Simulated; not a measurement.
# Pd2O12Rb4, LDA: a self-consistent calculation at fixed positions

Program: an electronic-structure code (development build), plane waves with its own PAW datasets. The cell is disordered. It was generated, and needn't be a real material.

## Input

Lengths are in Å, energies in eV and positions fractional. Keys for the starting density, mixing and convergence are left out.

```yaml
crystal:
  lattice:
    - [6.366542, 0.347676, -1.471189]
    - [0.206561, 6.85037, 0.184245]
    - [0.067142, 0.749875, 6.851129]
  atoms:
    - { symbol: Pd, position: [0.019519, 0.090705, 0.9524], spin: 1.0 }
    - { symbol: Pd, position: [0.952235, 0.715093, 0.9152], spin: 1.0 }
    - { symbol: O, position: [0.449646, 0.779184, 0.410497] }
    - { symbol: O, position: [0.764034, 0.343577, 0.93751] }
    - { symbol: O, position: [0.202856, 0.32981, 0.846759] }
    - { symbol: O, position: [0.345683, 0.33956, 0.653498] }
    - { symbol: O, position: [0.647706, 0.007805, 0.787773] }
    - { symbol: O, position: [0.368955, 0.058372, 0.826076] }
    - { symbol: O, position: [0.745778, 0.796267, 0.607536] }
    - { symbol: O, position: [0.212965, 0.474702, 0.042502] }
    - { symbol: O, position: [0.577659, 0.469318, 0.373955] }
    - { symbol: O, position: [0.328552, 0.391741, 0.297886] }
    - { symbol: O, position: [0.715511, 0.299721, 0.684945] }
    - { symbol: O, position: [0.004258, 0.352004, 0.109172] }
    - { symbol: Rb, position: [0.596268, 0.094544, 0.193298] }
    - { symbol: Rb, position: [0.462431, 0.662521, 0.822876] }
    - { symbol: Rb, position: [0.962128, 0.594715, 0.383636] }
    - { symbol: Rb, position: [0.153015, 0.070509, 0.443542] }
kpoints:
  mp_grid: { grid: [3, 3, 3], shift: [0.5, 0.0, 0.0] }
magnetization:
  spin_polarized: true
scf:
  occupations: { method: gaussian, width: 0.1983 }
hamiltonian:
  pseudopotentials: { kind: paw }
  xc: lda
basis:
  ecutwfc: 420
```

## Result

- Free energy: -32995.5269 eV per cell, -1833.0848 eV per atom (its zero depends on the PAW datasets)
- Energy extrapolated to zero smearing: -32995.4232 eV per cell
- Valence electrons: 144
- k-points at the start of the run: 14
- Spin: collinear
- Total spin moment of the cell: about 1.1 μB

Electrons near each atom are the smooth valence density's integral over a sphere (radii in Å: Pd 1.40, O 0.95, Rb 1.40). The spheres may overlap, only waves up to 11 Å⁻¹ are summed, and the values aren't ionic charges. The spin moments are the program's own, from other spheres that don't overlap.

| Atom | Electrons | Spin moment, μB |
|---|---|---|
| Pd 1 | 17.00 | 0.35 |
| Pd 2 | 17.00 | 0.20 |
| O 3 | 5.22 | -1.00 |
| O 4 | 5.33 | 0.37 |
| O 5 | 5.31 | 0.03 |
| O 6 | 5.24 | -0.45 |
| O 7 | 5.19 | 0.64 |
| O 8 | 5.27 | -0.55 |
| O 9 | 5.28 | 0.36 |
| O 10 | 5.34 | 0.32 |
| O 11 | 5.22 | -0.41 |
| O 12 | 5.29 | 0.00 |
| O 13 | 5.17 | 0.64 |
| O 14 | 5.39 | 0.45 |
| Rb 15 | 7.49 | 0.00 |
| Rb 16 | 7.52 | 0.00 |
| Rb 17 | 7.47 | 0.01 |
| Rb 18 | 7.50 | 0.00 |

Long-wave Fourier components of the smooth valence density, as its integral over the cell times exp(-iG·r), in electrons:

| h k l | d, Å | Re | Im |
|---|---|---|---|
| 0 1 0 | 6.753 | -2.79 | -10.7 |
| 0 0 1 | 6.659 | 24.7 | 18.5 |
| 1 0 0 | 6.363 | 13.6 | -1.54 |
| 1 0 -1 | 5.212 | 34.9 | -1.84 |
| 0 1 1 | 5.160 | 1.78 | 1.59 |
| 1 1 0 | 4.903 | -9.89 | 5.38 |
| 0 1 -1 | 4.411 | 8.15 | -17.3 |
| 1 -1 0 | 4.400 | 13.6 | 1.98 |
| 1 -1 -1 | 4.194 | -5.72 | -1.73 |
| 1 0 1 | 4.163 | 21.9 | 1.64 |
| 1 1 -1 | 4.061 | 3.52 | 6.57 |
| 1 1 1 | 3.844 | -0.36 | 3.42 |
| 0 2 0 | 3.376 | -3.60 | -5.97 |
| 0 0 2 | 3.330 | 8.24 | 32.0 |

This state isn't known to be the ground state.
